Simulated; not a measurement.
# Ni3O2H2V2Cl2, PBE +U: a self-consistent calculation at fixed positions

Program: an electronic-structure code (development build), plane waves with its own PAW datasets. The cell is a stack of two films. It was generated, and needn't be a real material.

## Input

Lengths are in Å, energies in eV and positions fractional. Keys for the starting density, mixing and convergence are left out.

```yaml
crystal:
  lattice:
    - [3.435662, 0.029441, -0.018364]
    - [-0.743797, 2.99102, 0.013832]
    - [-0.075575, 0.04598, 14.269246]
  atoms:
    - { symbol: Ni, position: [0.187629, 0.271315, 0.024821], spin: 2.0 }
    - { symbol: O, position: [0.542542, 0.948335, 0.080136] }
    - { symbol: O, position: [0.863088, 0.636637, 0.2399] }
    - { symbol: H, position: [0.542736, 0.982744, 0.142618] }
    - { symbol: H, position: [0.860107, 0.636236, 0.161898] }
    - { symbol: V, position: [0.956429, 0.906037, 0.701678], spin: -2.0 }
    - { symbol: V, position: [0.441971, 0.409485, 0.539974], spin: 2.0 }
    - { symbol: Cl, position: [0.959034, 0.434471, 0.840532] }
    - { symbol: Cl, position: [0.455343, 0.93276, 0.399591] }
    - { symbol: Ni, position: [0.922897, 0.432921, 0.591036], spin: -2.0 }
    - { symbol: Ni, position: [0.475753, 0.942361, 0.653121], spin: 2.0 }
kpoints:
  mp_grid: { grid: [5, 6, 2], shift: [0.0, 0.0, 0.0] }
magnetization:
  spin_polarized: true
scf:
  occupations: { method: cold, width: 0.1636 }
hamiltonian:
  pseudopotentials: { kind: paw }
  xc: pbe
  hubbard:
    sites:
      - { species: Ni, l: d, u_eff: 1.98 }
      - { species: V, l: d, u_eff: 2.53 }
    projectors: all-electron-ortho-atomic
basis:
  ecutwfc: 420
```

## Result

- Free energy: -26650.0740 eV per cell, -2422.7340 eV per atom (its zero depends on the PAW datasets)
- Energy extrapolated to zero smearing: -26650.0730 eV per cell
- Valence electrons: 108
- k-points at the start of the run: 32
- Spin: collinear
- Total spin moment of the cell: about 0.2 μB

Electrons near each atom are the smooth valence density's integral over a sphere (radii in Å: Ni 1.38, O 0.95, H 0.66, V 1.40, Cl 1.28). The spheres may overlap, only waves up to 11 Å⁻¹ are summed, and the values aren't ionic charges. The spin moments are the program's own, from other spheres that don't overlap.

| Atom | Electrons | Spin moment, μB |
|---|---|---|
| Ni 1 | 17.18 | 1.11 |
| O 2 | 5.86 | 0.04 |
| O 3 | 5.42 | -0.34 |
| H 4 | 1.25 | 0.00 |
| H 5 | 0.78 | 0.01 |
| V 6 | 14.20 | -1.12 |
| V 7 | 14.11 | 0.90 |
| Cl 8 | 6.23 | 0.01 |
| Cl 9 | 6.12 | -0.05 |
| Ni 10 | 20.05 | -0.10 |
| Ni 11 | 20.05 | 0.10 |

Long-wave Fourier components of the smooth valence density, as its integral over the cell times exp(-iG·r), in electrons:

| h k l | d, Å | Re | Im |
|---|---|---|---|
| 0 0 1 | 14.268 | -18.8 | 28.0 |
| 0 0 2 | 7.134 | 13.9 | -44.7 |
| 0 0 3 | 4.756 | 26.9 | 8.77 |
| 0 0 4 | 3.567 | -5.61 | -12.4 |
| 1 0 0 | 3.341 | 2.50 | -4.10 |
| 1 0 -1 | 3.260 | 11.4 | -16.9 |
| 1 0 1 | 3.247 | 6.97 | -6.74 |
| 1 0 -2 | 3.036 | -8.54 | -19.3 |
| 1 0 2 | 3.016 | -4.69 | -14.0 |
| 0 1 0 | 2.997 | -0.05 | -8.79 |
| 0 1 1 | 2.937 | 5.48 | -3.43 |
| 0 1 -1 | 2.929 | 5.47 | -13.5 |
| 0 0 5 | 2.854 | 12.5 | -19.9 |
| 0 1 2 | 2.770 | -17.1 | -28.8 |

This state isn't known to be the ground state.
